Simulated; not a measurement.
# S2O8Mn2, PBE: a self-consistent calculation at fixed positions

Program: an electronic-structure code (development build), plane waves with its own PAW datasets. The cell is strained, with displaced atoms. It was generated, and needn't be a real material.

## Input

Lengths are in Å, energies in eV and positions fractional. Keys for the starting density, mixing and convergence are left out.

```yaml
crystal:
  lattice:
    - [2.653633, 4.005407, 0.111081]
    - [2.566704, -3.948502, 0.015693]
    - [-0.164828, -0.081185, -6.99253]
  atoms:
    - { symbol: S, position: [0.352398, 0.620933, 0.756127] }
    - { symbol: S, position: [0.70005, 0.385933, 0.266978] }
    - { symbol: O, position: [0.25105, 0.737782, 0.942465] }
    - { symbol: O, position: [0.716623, 0.243491, 0.421758] }
    - { symbol: O, position: [0.739905, 0.243816, 0.038106] }
    - { symbol: O, position: [0.255943, 0.748539, 0.54727] }
    - { symbol: Mn, position: [0.026926, 0.03386, 0.013823] }
    - { symbol: Mn, position: [0.012593, 0.994577, 0.471477] }
    - { symbol: O, position: [0.714756, 0.759581, 0.731108] }
    - { symbol: O, position: [0.281272, 0.247058, 0.284658] }
    - { symbol: O, position: [0.77463, 0.700332, 0.246402] }
    - { symbol: O, position: [0.214398, 0.295142, 0.745582] }
kpoints:
  mp_grid: { grid: [4, 4, 3], shift: [0.5, 0.0, 0.0] }
magnetization:
  spin_polarized: false
scf:
  occupations: { method: fermi_dirac }
  lower_state_search: "off"
hamiltonian:
  pseudopotentials: { kind: paw }
  xc: pbe
basis:
  ecutwfc: 420
```

## Result

- Free energy: -14127.2377 eV per cell, -1177.2698 eV per atom (its zero depends on the PAW datasets)
- Energy extrapolated to zero smearing: -14127.0104 eV per cell
- Valence electrons: 90
- k-points at the start of the run: 24
- Spin: not polarised

Electrons near each atom are the smooth valence density's integral over a sphere (radii in Å: S 1.32, O 0.95, Mn 1.40). The spheres may overlap, only waves up to 11 Å⁻¹ are summed, and the values aren't ionic charges.

| Atom | Electrons |
|---|---|
| S 1 | 8.62 |
| S 2 | 9.57 |
| O 3 | 5.76 |
| O 4 | 6.19 |
| O 5 | 5.57 |
| O 6 | 5.68 |
| Mn 7 | 14.16 |
| Mn 8 | 14.53 |
| O 9 | 5.71 |
| O 10 | 5.63 |
| O 11 | 6.06 |
| O 12 | 6.01 |

Long-wave Fourier components of the smooth valence density, as its integral over the cell times exp(-iG·r), in electrons:

| h k l | d, Å | Re | Im |
|---|---|---|---|
| 0 0 1 | 6.985 | -1.67 | -3.85 |
| 1 0 0 | 4.403 | 19.1 | -2.69 |
| 0 1 0 | 4.319 | 16.1 | -2.11 |
| 1 -1 0 | 3.975 | 20.3 | -0.39 |
| 1 0 -1 | 3.817 | -10.8 | 3.26 |
| 0 1 -1 | 3.719 | 11.0 | 0.49 |
| 1 0 1 | 3.639 | 12.6 | -3.16 |
| 0 1 1 | 3.630 | -11.5 | -5.29 |
| 0 0 2 | 3.493 | 11.9 | 5.49 |
| 1 -1 -1 | 3.490 | 11.2 | 4.91 |
| 1 -1 1 | 3.422 | -14.4 | 0.76 |
| 1 0 -2 | 2.809 | 18.6 | -4.49 |
| 0 1 -2 | 2.752 | 20.0 | -2.69 |
| 0 1 2 | 2.681 | 26.4 | -0.05 |

This state isn't known to be the ground state.
